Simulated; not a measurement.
# I4Be2Re, PBE: a self-consistent calculation at fixed positions

Program: an electronic-structure code (development build), plane waves with its own PAW datasets. The cell is a crystal's, with a point defect. It was generated, and needn't be a real material.

## Input

Lengths are in Å, energies in eV and positions fractional. Keys for the starting density, mixing and convergence are left out.

```yaml
crystal:
  lattice:
    - [-0.015048, -0.011296, 6.218017]
    - [6.206653, 0.062027, -0.015023]
    - [3.169099, 5.893486, -3.12711]
  atoms:
    - { symbol: I, position: [0.107964, 0.095996, 0.199346] }
    - { symbol: I, position: [0.904363, 0.869744, 0.766605] }
    - { symbol: I, position: [0.381161, 0.357512, 0.768466] }
    - { symbol: I, position: [0.632276, 0.669045, 0.236298] }
    - { symbol: Be, position: [0.215599, 0.02769, 0.014895] }
    - { symbol: Be, position: [0.740277, 0.995261, 0.03345] }
    - { symbol: Re, position: [0.325938, 0.792756, 0.778852] }
kpoints:
  mp_grid: { grid: [4, 4, 3], shift: [0.5, 0.0, 0.0] }
magnetization:
  spin_polarized: false
scf:
  occupations: { method: fermi_dirac }
  lower_state_search: "off"
hamiltonian:
  pseudopotentials: { kind: paw }
  xc: pbe
basis:
  ecutwfc: 420
```

## Result

- Free energy: -41099.5726 eV per cell, -5871.3675 eV per atom (its zero depends on the PAW datasets)
- Energy extrapolated to zero smearing: -41099.4778 eV per cell
- Valence electrons: 87
- k-points at the start of the run: 24
- Spin: not polarised

Electrons near each atom are the smooth valence density's integral over a sphere (radii in Å: I 1.40, Be 1.31, Re 1.40). The spheres may overlap, only waves up to 11 Å⁻¹ are summed, and the values aren't ionic charges.

| Atom | Electrons |
|---|---|
| I 1 | 15.33 |
| I 2 | 15.12 |
| I 3 | 15.09 |
| I 4 | 15.16 |
| Be 5 | 2.26 |
| Be 6 | 1.94 |
| Re 7 | 13.43 |

Long-wave Fourier components of the smooth valence density, as its integral over the cell times exp(-iG·r), in electrons:

| h k l | d, Å | Re | Im |
|---|---|---|---|
| 0 0 1 | 5.856 | 14.0 | 12.8 |
| 0 1 1 | 5.529 | -0.17 | -0.10 |
| 1 0 -1 | 5.500 | -12.8 | 1.07 |
| 1 0 0 | 5.484 | -2.74 | -11.0 |
| 0 1 0 | 5.439 | 11.4 | 15.4 |
| 1 -1 -1 | 4.403 | 1.75 | 10.2 |
| 1 1 0 | 4.382 | 8.71 | -6.47 |
| 1 -1 -2 | 3.548 | -33.4 | 7.65 |
| 1 1 1 | 3.528 | -35.2 | 5.30 |
| 1 -1 0 | 3.491 | 35.5 | -0.32 |
| 1 1 -1 | 3.489 | 39.1 | -11.4 |
| 0 1 2 | 3.334 | -8.78 | -16.4 |
| 1 0 -2 | 3.312 | 2.55 | 11.5 |
| 1 0 1 | 3.301 | 12.2 | -7.08 |

This state isn't known to be the ground state.
